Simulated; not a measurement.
# Se4Ca6Au2, a composed functional: a self-consistent calculation at fixed positions

Program: an electronic-structure code (development build), plane waves with its own PAW datasets. The cell is disordered. It was generated, and needn't be a real material.

## Input

Lengths are in Å, energies in eV and positions fractional. Keys for the starting density, mixing and convergence are left out.

```yaml
crystal:
  lattice:
    - [6.537509, -0.201121, 0.940512]
    - [-0.267667, 7.100338, -0.104956]
    - [0.227963, 0.271498, 8.024613]
  atoms:
    - { symbol: Se, position: [0.54826, 0.530205, 0.682386] }
    - { symbol: Se, position: [0.078871, 0.730767, 0.53302] }
    - { symbol: Se, position: [0.011456, 0.580098, 0.225865] }
    - { symbol: Se, position: [0.210298, 0.852128, 0.873406] }
    - { symbol: Ca, position: [0.692613, 0.834724, 0.402936] }
    - { symbol: Ca, position: [0.414762, 0.043993, 0.145248] }
    - { symbol: Ca, position: [0.876042, 0.269738, 0.512451] }
    - { symbol: Ca, position: [0.766767, 0.901148, 0.812887] }
    - { symbol: Ca, position: [0.373552, 0.449042, 0.364747] }
    - { symbol: Ca, position: [0.715471, 0.449846, 0.996709] }
    - { symbol: Au, position: [0.31766, 0.065738, 0.570208] }
    - { symbol: Au, position: [0.951919, 0.107382, 0.111992] }
kpoints:
  mp_grid: { grid: [3, 3, 3], shift: [0.0, 0.0, 0.0] }
magnetization:
  spin_polarized: false
scf:
  occupations: { method: fermi_dirac }
  lower_state_search: "off"
hamiltonian:
  pseudopotentials: { kind: paw }
  xc: { exchange: rpw86, correlation: lda }
basis:
  ecutwfc: 420
```

## Result

- Free energy: -59959.4066 eV per cell, -4996.6172 eV per atom (its zero depends on the PAW datasets)
- Energy extrapolated to zero smearing: -59959.2805 eV per cell
- Valence electrons: 162
- k-points at the start of the run: 14
- Spin: not polarised

Electrons near each atom are the smooth valence density's integral over a sphere (radii in Å: Se 1.40, Ca 1.40, Au 1.40). The spheres may overlap, only waves up to 11 Å⁻¹ are summed, and the values aren't ionic charges.

| Atom | Electrons |
|---|---|
| Se 1 | 15.05 |
| Se 2 | 14.95 |
| Se 3 | 14.98 |
| Se 4 | 14.90 |
| Ca 5 | 8.47 |
| Ca 6 | 8.42 |
| Ca 7 | 8.39 |
| Ca 8 | 8.43 |
| Ca 9 | 8.47 |
| Ca 10 | 8.42 |
| Au 11 | 17.77 |
| Au 12 | 17.77 |

Long-wave Fourier components of the smooth valence density, as its integral over the cell times exp(-iG·r), in electrons:

| h k l | d, Å | Re | Im |
|---|---|---|---|
| 0 0 1 | 7.913 | -14.9 | -0.89 |
| 0 1 0 | 7.086 | 11.1 | 14.9 |
| 1 0 0 | 6.495 | 15.2 | -8.22 |
| 1 0 1 | 5.503 | 15.7 | -9.35 |
| 0 1 1 | 5.360 | -3.84 | 0.53 |
| 0 1 -1 | 5.201 | 23.4 | -11.9 |
| 1 -1 0 | 4.974 | -1.95 | -25.3 |
| 1 0 -1 | 4.646 | 5.53 | 33.0 |
| 1 1 0 | 4.621 | 14.3 | -7.17 |
| 1 -1 1 | 4.436 | 13.2 | 18.5 |
| 1 1 1 | 4.261 | 28.9 | 10.3 |
| 1 -1 -1 | 4.018 | -18.9 | -4.31 |
| 0 0 2 | 3.957 | 10.6 | -20.5 |
| 1 1 -1 | 3.765 | 1.87 | -31.4 |

This state isn't known to be the ground state.
